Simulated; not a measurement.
# La6Br6Ga2, PBE: a self-consistent calculation at fixed positions

Program: an electronic-structure code (development build), plane waves with its own PAW datasets. The cell is a slab in vacuum. It was generated, and needn't be a real material.

## Input

Lengths are in Å, energies in eV and positions fractional. Keys for the starting density, mixing and convergence are left out.

```yaml
crystal:
  lattice:
    - [6.225621, 0.0, 0.0]
    - [-0.066866, -6.03599, 0.0]
    - [0.0, 0.0, 19.559912]
  atoms:
    - { symbol: La, position: [0.461124, 0.001013, 0.092353] }
    - { symbol: La, position: [0.471461, 0.144419, 0.383995] }
    - { symbol: La, position: [0.453993, 0.574839, 0.228604] }
    - { symbol: La, position: [0.448774, 0.68304, 0.533601] }
    - { symbol: La, position: [0.983856, 0.526029, 0.080124] }
    - { symbol: La, position: [0.98505, 0.627828, 0.379716] }
    - { symbol: Br, position: [0.959838, 0.010047, 0.068596] }
    - { symbol: Br, position: [0.936281, 0.119716, 0.384456] }
    - { symbol: Br, position: [0.470659, 0.057535, 0.227363] }
    - { symbol: Br, position: [0.446854, 0.17855, 0.533556] }
    - { symbol: Br, position: [0.967018, 0.624694, 0.237427] }
    - { symbol: Br, position: [0.957739, 0.706325, 0.533289] }
    - { symbol: Ga, position: [0.515197, 0.554392, 0.079768] }
    - { symbol: Ga, position: [0.485168, 0.65292, 0.380925] }
kpoints:
  mp_grid: { grid: [3, 3, 1], shift: [0.0, 0.0, 0.0] }
magnetization:
  spin_polarized: false
scf:
  occupations: { method: gaussian, width: 0.0279 }
  lower_state_search: "off"
hamiltonian:
  pseudopotentials: { kind: paw }
  xc: pbe
basis:
  ecutwfc: 420
```

## Result

- Free energy: -61781.9682 eV per cell, -4412.9977 eV per atom (its zero depends on the PAW datasets)
- Energy extrapolated to zero smearing: -61781.9646 eV per cell
- Valence electrons: 134
- k-points at the start of the run: 5
- Spin: not polarised

Electrons near each atom are the smooth valence density's integral over a sphere (radii in Å: La 1.40, Br 1.40, Ga 1.40). The spheres may overlap, only waves up to 11 Å⁻¹ are summed, and the values aren't ionic charges.

| Atom | Electrons |
|---|---|
| La 1 | 8.31 |
| La 2 | 8.24 |
| La 3 | 8.26 |
| La 4 | 8.19 |
| La 5 | 8.20 |
| La 6 | 8.25 |
| Br 7 | 6.14 |
| Br 8 | 6.16 |
| Br 9 | 6.25 |
| Br 10 | 6.15 |
| Br 11 | 6.18 |
| Br 12 | 6.11 |
| Ga 13 | 12.11 |
| Ga 14 | 12.14 |

Long-wave Fourier components of the smooth valence density, as its integral over the cell times exp(-iG·r), in electrons:

| h k l | d, Å | Re | Im |
|---|---|---|---|
| 0 0 1 | 19.560 | -15.4 | -67.0 |
| 0 0 2 | 9.780 | 22.3 | -8.92 |
| 0 0 3 | 6.520 | -0.91 | -31.8 |
| 1 0 0 | 6.225 | -28.7 | -3.46 |
| 0 1 0 | 6.036 | -17.4 | 23.8 |
| 1 0 1 | 5.932 | 4.78 | 18.1 |
| 1 0 -1 | 5.932 | 6.64 | -11.0 |
| 0 1 1 | 5.768 | 9.35 | 4.04 |
| 0 1 -1 | 5.768 | -11.3 | -16.7 |
| 1 0 2 | 5.252 | -3.33 | 5.57 |
| 1 0 -2 | 5.252 | -0.91 | -4.28 |
| 0 1 2 | 5.136 | 2.42 | 6.73 |
| 0 1 -2 | 5.136 | -2.13 | 0.87 |
| 0 0 4 | 4.890 | -17.3 | -26.5 |

This state isn't known to be the ground state.
